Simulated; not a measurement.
# O2LiV, B3LYP: a self-consistent calculation at fixed positions

Program: an electronic-structure code (development build), plane waves with its own PAW datasets. The cell is a known structure type with other elements put in, at an estimated volume. It was generated, and needn't be a real material.

## Input

Lengths are in Å, energies in eV and positions fractional. Keys for the starting density, mixing and convergence are left out.

```yaml
crystal:
  lattice:
    - [2.89562, 0.0, 0.0]
    - [-1.44781, 2.507681, 0.0]
    - [0.0, -1.671784, 4.801449]
  atoms:
    - { symbol: O, position: [0.2416, 0.4832, 0.7248] }
    - { symbol: O, position: [0.7584, 0.5168, 0.2752] }
    - { symbol: Li, position: [0.0, 0.0, 0.0] }
    - { symbol: V, position: [0.5, 0.0, 0.5], spin: 2.0 }
kpoints:
  mp_grid: { grid: [7, 7, 4], shift: [0, 0, 0] }
magnetization:
  spin_polarized: true
scf:
  occupations: { method: fermi_dirac, width: 0.0163 }
hamiltonian:
  pseudopotentials: { kind: paw }
  xc: b3lyp
basis:
  ecutwfc: 420
```

## Result

- Free energy: -4266.6792 eV per cell, -1066.6698 eV per atom (its zero depends on the PAW datasets)
- Energy extrapolated to zero smearing: -4266.6792 eV per cell
- Valence electrons: 28
- k-points at the start of the run: 60
- Spin: collinear
- Total spin moment of the cell: about 2.0 μB

Electrons near each atom are the smooth valence density's integral over a sphere (radii in Å: O 0.95, Li 1.40, V 1.40). The spheres may overlap, only waves up to 11 Å⁻¹ are summed, and the values aren't ionic charges. The spin moments are the program's own, from other spheres that don't overlap.

| Atom | Electrons | Spin moment, μB |
|---|---|---|
| O 1 | 5.84 | 0.04 |
| O 2 | 5.84 | 0.04 |
| Li 3 | 3.33 | 0.00 |
| V 4 | 13.11 | 1.52 |

Long-wave Fourier components of the smooth valence density, as its integral over the cell times exp(-iG·r), in electrons:

| h k l | d, Å | Re | Im |
|---|---|---|---|
| 0 0 1 | 4.801 | -9.91 | 0.00 |
| 0 1 -1 | 2.470 | -4.97 | 0.00 |
| 1 0 0 | 2.470 | -4.97 | 0.00 |
| 1 -1 0 | 2.470 | -4.97 | 0.00 |
| 0 0 2 | 2.401 | 1.43 | 0.00 |
| 0 1 0 | 2.368 | 0.99 | 0.00 |
| 1 0 -1 | 2.368 | 0.99 | 0.00 |
| 1 -1 1 | 2.368 | 0.99 | 0.00 |
| 0 1 -2 | 2.058 | 13.7 | 0.00 |
| 1 0 1 | 2.058 | 13.7 | 0.00 |
| 1 -1 -1 | 2.058 | 13.7 | 0.00 |
| 0 1 1 | 1.891 | -2.50 | 0.00 |
| 1 0 -2 | 1.891 | -2.50 | 0.00 |
| 1 -1 2 | 1.891 | -2.50 | 0.00 |

This state isn't known to be the ground state. A hybrid can settle in a wrong state on a partly filled d or f shell, so these values are doubtful.
